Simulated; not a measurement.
# Y2As2TeF, r2SCAN: a self-consistent calculation at fixed positions

Program: an electronic-structure code (development build), plane waves with its own PAW datasets. The cell is a stack of two films. It was generated, and needn't be a real material.

## Input

Lengths are in Å, energies in eV and positions fractional. Keys for the starting density, mixing and convergence are left out.

```yaml
crystal:
  lattice:
    - [3.984438, 0.013969, 0.008449]
    - [1.979534, -3.648015, -0.011152]
    - [0.022559, 0.045212, 10.579199]
  atoms:
    - { symbol: "Y", position: [0.066451, 0.874727, 0.239772] }
    - { symbol: "Y", position: [0.704463, 0.601949, 0.5623] }
    - { symbol: As, position: [0.707026, 0.547128, 0.066788] }
    - { symbol: As, position: [0.341672, 0.278848, 0.401186] }
    - { symbol: Te, position: [0.72078, 0.253411, 0.895603] }
    - { symbol: F, position: [0.376806, 0.979921, 0.751184] }
kpoints:
  mp_grid: { grid: [5, 5, 2], shift: [0.5, 0.5, 0.5] }
magnetization:
  spin_polarized: false
scf:
  occupations: { method: fermi_dirac }
  lower_state_search: "off"
hamiltonian:
  pseudopotentials: { kind: paw }
  xc: r2scan
basis:
  ecutwfc: 500
```

## Result

- Free energy: -25256.6231 eV per cell, -4209.4372 eV per atom (its zero depends on the PAW datasets)
- Energy extrapolated to zero smearing: -25256.5604 eV per cell
- Valence electrons: 75
- k-points at the start of the run: 25
- Spin: not polarised

Electrons near each atom are the smooth valence density's integral over a sphere (radii in Å: Y 1.40, As 1.40, Te 1.40, F 0.96). The spheres may overlap, only waves up to 11 Å⁻¹ are summed, and the values aren't ionic charges.

| Atom | Electrons |
|---|---|
| Y 1 | 8.80 |
| Y 2 | 8.70 |
| As 3 | 14.45 |
| As 4 | 14.28 |
| Te 5 | 14.24 |
| F 6 | 6.67 |

Long-wave Fourier components of the smooth valence density, as its integral over the cell times exp(-iG·r), in electrons:

| h k l | d, Å | Re | Im |
|---|---|---|---|
| 0 0 1 | 10.579 | 4.86 | -4.45 |
| 0 0 2 | 5.289 | 7.46 | 8.84 |
| 0 1 0 | 3.655 | -7.75 | -9.80 |
| 0 0 3 | 3.526 | -1.39 | -5.93 |
| 1 0 0 | 3.509 | -11.4 | 10.8 |
| 1 1 0 | 3.488 | 1.92 | -9.82 |
| 0 1 -1 | 3.463 | -6.87 | -4.69 |
| 0 1 1 | 3.446 | 0.06 | 5.63 |
| 1 0 1 | 3.338 | -4.99 | 12.8 |
| 1 0 -1 | 3.323 | 10.0 | 26.1 |
| 1 1 -1 | 3.313 | 8.59 | -10.4 |
| 1 1 1 | 3.312 | 23.9 | -8.38 |
| 0 1 -2 | 3.019 | -42.6 | -13.6 |
| 0 1 2 | 2.995 | 4.13 | 1.95 |

This state isn't known to be the ground state.
